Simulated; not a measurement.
# Ir7, a composed functional: a self-consistent calculation at fixed positions

Program: an electronic-structure code (development build), plane waves with its own PAW datasets. The system is an isolated atom, molecule or cluster in a periodic box.

## Input

Lengths are in Å, energies in eV and positions fractional. Keys for the starting density, mixing and convergence are left out.

```yaml
crystal:
  lattice:
    - [13.888601, 0.0, 0.0]
    - [0.0, 12.829533, 0.0]
    - [0.0, 0.0, 12.194947]
  atoms:
    - { symbol: Ir, position: [0.310510164, 0.493703803, 0.505538979] }
    - { symbol: Ir, position: [0.410039436, 0.39529413, 0.353634325] }
    - { symbol: Ir, position: [0.413344585, 0.336142531, 0.554258972] }
    - { symbol: Ir, position: [0.689489836, 0.489385824, 0.497699582] }
    - { symbol: Ir, position: [0.507605544, 0.497860125, 0.508948573] }
    - { symbol: Ir, position: [0.593806898, 0.589302897, 0.646365675] }
    - { symbol: Ir, position: [0.598457847, 0.663857469, 0.442190626] }
kpoints:
  mp_grid: { grid: [1, 1, 1], shift: [0.0, 0.0, 0.0] }
magnetization:
  spin_polarized: false
scf:
  occupations: { method: fermi_dirac }
  lower_state_search: "off"
hamiltonian:
  pseudopotentials: { kind: paw }
  xc: { exchange: r2scan, correlation: pbe }
basis:
  ecutwfc: 500
```

## Result

- Free energy: -83597.8454 eV per cell, -11942.5493 eV per atom (its zero depends on the PAW datasets)
- Energy extrapolated to zero smearing: -83597.5515 eV per cell
- Valence electrons: 119
- k-points at the start of the run: 1
- Spin: not polarised

Electrons near each atom are the smooth valence density's integral over a sphere (radii in Å: Ir 1.40). The spheres may overlap, only waves up to 11 Å⁻¹ are summed, and the values aren't ionic charges.

| Atom | Electrons |
|---|---|
| Ir 1 | 15.69 |
| Ir 2 | 15.70 |
| Ir 3 | 15.79 |
| Ir 4 | 15.74 |
| Ir 5 | 16.01 |
| Ir 6 | 15.83 |
| Ir 7 | 15.68 |

Long-wave Fourier components of the smooth valence density, as its integral over the cell times exp(-iG·r), in electrons:

| h k l | d, Å | Re | Im |
|---|---|---|---|
| 1 0 0 | 13.889 | -84.1 | 2.12 |
| 0 1 0 | 12.829 | -93.4 | -3.27 |
| 0 0 1 | 12.195 | -100 | 0.89 |
| 1 1 0 | 9.424 | 39.0 | 0.58 |
| 1 -1 0 | 9.424 | 88.5 | -4.59 |
| 1 0 1 | 9.164 | 62.0 | -2.60 |
| 1 0 -1 | 9.164 | 76.5 | -1.05 |
| 0 1 1 | 8.839 | 73.9 | 1.04 |
| 0 1 -1 | 8.839 | 84.0 | 4.46 |
| 1 1 1 | 7.457 | -21.7 | 1.67 |
| 1 1 -1 | 7.457 | -44.7 | -2.67 |
| 1 -1 1 | 7.457 | -68.8 | 4.26 |
| 1 -1 -1 | 7.457 | -75.0 | 3.14 |
| 2 0 0 | 6.944 | 17.4 | -2.60 |

This state isn't known to be the ground state.
